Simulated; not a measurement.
# Sb2FeDy6, r2SCAN: a self-consistent calculation at fixed positions

Program: an electronic-structure code (development build), plane waves with its own PAW datasets. The cell matches entry 1531857 of the Crystallography Open Database, at 1.037 times its volume per atom.

## Input

Lengths are in Å, energies in eV and positions fractional. Keys for the starting density, mixing and convergence are left out.

```yaml
crystal:
  lattice:
    - [8.23686604, 0.0, 0.0]
    - [-4.11843302, 7.13333045, 0.0]
    - [0.0, 0.0, 4.20142921]
  atoms:
    - { symbol: Sb, position: [0.3333, 0.6667, 0.0] }
    - { symbol: Sb, position: [0.6667, 0.3333, 0.0] }
    - { symbol: Fe, position: [0.0, 0.0, 0.5] }
    - { symbol: Dy, position: [0.599, 0.0, 0.5] }
    - { symbol: Dy, position: [0.401, 0.401, 0.5] }
    - { symbol: Dy, position: [0.0, 0.599, 0.5] }
    - { symbol: Dy, position: [0.24, 0.0, 0.0] }
    - { symbol: Dy, position: [0.76, 0.76, 0.0] }
    - { symbol: Dy, position: [0.0, 0.24, 0.0] }
kpoints:
  mp_grid: { grid: [3, 3, 4], shift: [0.0, 0.0, 0.5] }
magnetization:
  spin_polarized: false
scf:
  occupations: { method: cold, width: 0.2272 }
hamiltonian:
  pseudopotentials: { kind: paw }
  xc: r2scan
basis:
  ecutwfc: 500
```

## Result

- Free energy: -81169.0250 eV per cell, -9018.7806 eV per atom (its zero depends on the PAW datasets)
- Energy extrapolated to zero smearing: -81168.7313 eV per cell
- Valence electrons: 166
- k-points at the start of the run: 18 (the crystal's symmetry wasn't imposed)
- Spin: not polarised

Electrons near each atom are the smooth valence density's integral over a sphere (radii in Å: Sb 1.40, Fe 1.40, Dy 1.40). The spheres may overlap, only waves up to 11 Å⁻¹ are summed, and the values aren't ionic charges.

| Atom | Electrons |
|---|---|
| Sb 1 | 13.31 |
| Sb 2 | 13.31 |
| Fe 3 | 15.55 |
| Dy 4 | 17.82 |
| Dy 5 | 17.81 |
| Dy 6 | 17.82 |
| Dy 7 | 17.88 |
| Dy 8 | 17.88 |
| Dy 9 | 17.88 |

Long-wave Fourier components of the smooth valence density, as its integral over the cell times exp(-iG·r), in electrons:

| h k l | d, Å | Re | Im |
|---|---|---|---|
| 1 0 0 | 7.133 | 10.7 | 0.00 |
| 1 -1 0 | 7.133 | 10.7 | 0.00 |
| 0 1 0 | 7.133 | 10.7 | 0.00 |
| 0 0 1 | 4.201 | 8.99 | -0.02 |
| 2 -1 0 | 4.118 | 2.77 | -3.70 |
| 1 1 0 | 4.118 | 2.77 | 3.70 |
| 1 -2 0 | 4.118 | 2.77 | 3.70 |
| 1 0 1 | 3.620 | 1.86 | 0.00 |
| 1 0 -1 | 3.620 | 1.86 | 0.00 |
| 1 -1 1 | 3.620 | 1.85 | 0.00 |
| 1 -1 -1 | 3.620 | 1.85 | 0.00 |
| 0 1 1 | 3.620 | 1.86 | 0.00 |
| 0 1 -1 | 3.620 | 1.86 | 0.00 |
| 2 0 0 | 3.567 | 11.5 | 0.00 |

This state isn't known to be the ground state.
